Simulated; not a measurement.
# Ge2Lu2Au2, ωPBEh: a self-consistent calculation at fixed positions

Program: an electronic-structure code (development build), plane waves with its own PAW datasets. The cell is strained, with displaced atoms. It was generated, and needn't be a real material.

## Input

Lengths are in Å, energies in eV and positions fractional. Keys for the starting density, mixing and convergence are left out.

```yaml
crystal:
  lattice:
    - [4.204909, -0.051582, 0.111772]
    - [-2.147126, 3.814266, -0.027601]
    - [0.181638, 0.053076, 6.890769]
  atoms:
    - { symbol: Ge, position: [0.297388, 0.668728, 0.292872] }
    - { symbol: Ge, position: [0.670767, 0.325252, 0.791848] }
    - { symbol: Lu, position: [0.966086, 0.98119, 0.990608] }
    - { symbol: Lu, position: [0.932409, 0.953443, 0.513779] }
    - { symbol: Au, position: [0.340999, 0.678045, 0.715277] }
    - { symbol: Au, position: [0.661193, 0.347105, 0.208905] }
kpoints:
  mp_grid: { grid: [3, 3, 2], shift: [0, 0, 0] }
magnetization:
  spin_polarized: false
scf:
  occupations: { method: cold, width: 0.0491 }
hamiltonian:
  pseudopotentials: { kind: paw }
  xc: wpbeh
basis:
  ecutwfc: 420
```

## Result

The hybrid ran on the mesh above. Its free energy and density were then corrected to a 5×5×3 mesh, by adding the change that a PBE run showed between the two meshes.

- Free energy: -64322.6367 eV per cell, -10720.4394 eV per atom (its zero depends on the PAW datasets)
- Valence electrons: 116
- k-points at the start of the run: 10
- Spin: not polarised

Electrons near each atom are the smooth valence density's integral over a sphere (radii in Å: Ge 1.40, Lu 1.40, Au 1.40). The spheres may overlap, only waves up to 11 Å⁻¹ are summed, and the values aren't ionic charges.

| Atom | Electrons |
|---|---|
| Ge 1 | 13.30 |
| Ge 2 | 13.38 |
| Lu 3 | 22.98 |
| Lu 4 | 23.06 |
| Au 5 | 18.30 |
| Au 6 | 18.17 |

Long-wave Fourier components of the smooth valence density, as the integral over the cell of the density times exp(-iG·r), in electrons:

| h k l | d, Å | Re | Im |
|---|---|---|---|
| 0 0 1 | 6.883 | 0.63 | 3.47 |
| 0 1 0 | 3.787 | 13.3 | 8.80 |
| 1 -1 0 | 3.712 | 11.9 | 2.32 |
| 1 0 0 | 3.635 | 13.0 | 11.1 |
| 0 0 2 | 3.441 | -4.57 | -2.35 |
| 0 1 1 | 3.341 | -4.34 | -8.55 |
| 1 -1 1 | 3.322 | -6.31 | -7.98 |
| 0 1 -1 | 3.296 | 4.48 | -17.5 |
| 1 0 1 | 3.288 | 2.36 | 6.83 |
| 1 -1 -1 | 3.215 | 7.32 | -12.2 |
| 1 0 -1 | 3.145 | -1.00 | 5.77 |
| 1 -1 2 | 2.574 | 47.8 | 2.19 |
| 1 0 2 | 2.569 | 46.1 | 11.1 |
| 0 1 2 | 2.568 | 46.3 | 5.06 |

This state isn't known to be the ground state.
